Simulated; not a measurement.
# O6Li2Br2, r2SCAN: a self-consistent calculation at fixed positions

Program: an electronic-structure code (development build), plane waves with its own PAW datasets. The cell is a known structure type with other elements put in, at an estimated volume. It was generated, and needn't be a real material. It carries a charge of +2 e.

## Input

Lengths are in Å, energies in eV and positions fractional. Keys for the starting density, mixing and convergence are left out.

```yaml
crystal:
  lattice:
    - [5.185711, 0.0, 0.0]
    - [-2.592855, 4.49096, 0.0]
    - [0.0, 0.0, 4.894145]
  atoms:
    - { symbol: O, position: [0.3425, 0.094, 0.9152] }
    - { symbol: O, position: [0.2485, 0.3425, 0.4152] }
    - { symbol: O, position: [0.906, 0.2485, 0.9152] }
    - { symbol: O, position: [0.6575, 0.906, 0.4152] }
    - { symbol: O, position: [0.7515, 0.6575, 0.9152] }
    - { symbol: O, position: [0.094, 0.7515, 0.4152] }
    - { symbol: Li, position: [0.0, 0.0, 0.661] }
    - { symbol: Li, position: [0.0, 0.0, 0.161] }
    - { symbol: Br, position: [0.3333, 0.6667, 0.25] }
    - { symbol: Br, position: [0.6666, 0.3333, 0.75] }
kpoints:
  mp_grid: { grid: [4, 4, 4], shift: [0.0, 0.0, 0.5] }
magnetization:
  spin_polarized: false
scf:
  occupations: { method: fermi_dirac }
  lower_state_search: "off"
hamiltonian:
  pseudopotentials: { kind: paw }
  xc: r2scan
total_charge: 2
basis:
  ecutwfc: 500
```

## Result

- Free energy: -9404.3691 eV per cell, -940.4369 eV per atom (its zero depends on the PAW datasets)
- Energy extrapolated to zero smearing: -9404.2158 eV per cell
- Valence electrons: 54
- k-points at the start of the run: 32
- Spin: not polarised

Electrons near each atom are the smooth valence density's integral over a sphere (radii in Å: O 0.95, Li 1.40, Br 1.40). The spheres may overlap, only waves up to 11 Å⁻¹ are summed, and the values aren't ionic charges.

| Atom | Electrons |
|---|---|
| O 1 | 5.59 |
| O 2 | 5.59 |
| O 3 | 5.59 |
| O 4 | 5.59 |
| O 5 | 5.59 |
| O 6 | 5.59 |
| Li 7 | 3.68 |
| Li 8 | 3.68 |
| Br 9 | 7.39 |
| Br 10 | 7.39 |

Long-wave Fourier components of the smooth valence density, as the integral over the cell of the density times exp(-iG·r), in electrons:

| h k l | d, Å | Re | Im |
|---|---|---|---|
| 0 1 0 | 4.491 | 3.39 | 0.00 |
| 1 0 0 | 4.491 | 3.39 | 0.00 |
| 1 -1 0 | 4.491 | 3.39 | 0.00 |
| 0 1 1 | 3.309 | 8.22 | -5.69 |
| 0 1 -1 | 3.309 | -8.22 | -5.69 |
| 1 0 1 | 3.309 | -8.22 | 5.69 |
| 1 0 -1 | 3.309 | 8.22 | 5.69 |
| 1 -1 1 | 3.309 | 8.22 | -5.69 |
| 1 -1 -1 | 3.309 | -8.22 | -5.69 |
| 1 1 0 | 2.593 | -2.42 | 0.00 |
| 1 -2 0 | 2.593 | -2.42 | 0.00 |
| 2 -1 0 | 2.593 | -2.42 | 0.00 |
| 0 0 2 | 2.447 | 6.22 | 16.4 |
| 1 1 1 | 2.291 | 6.28 | -10.5 |

This state isn't known to be the ground state.
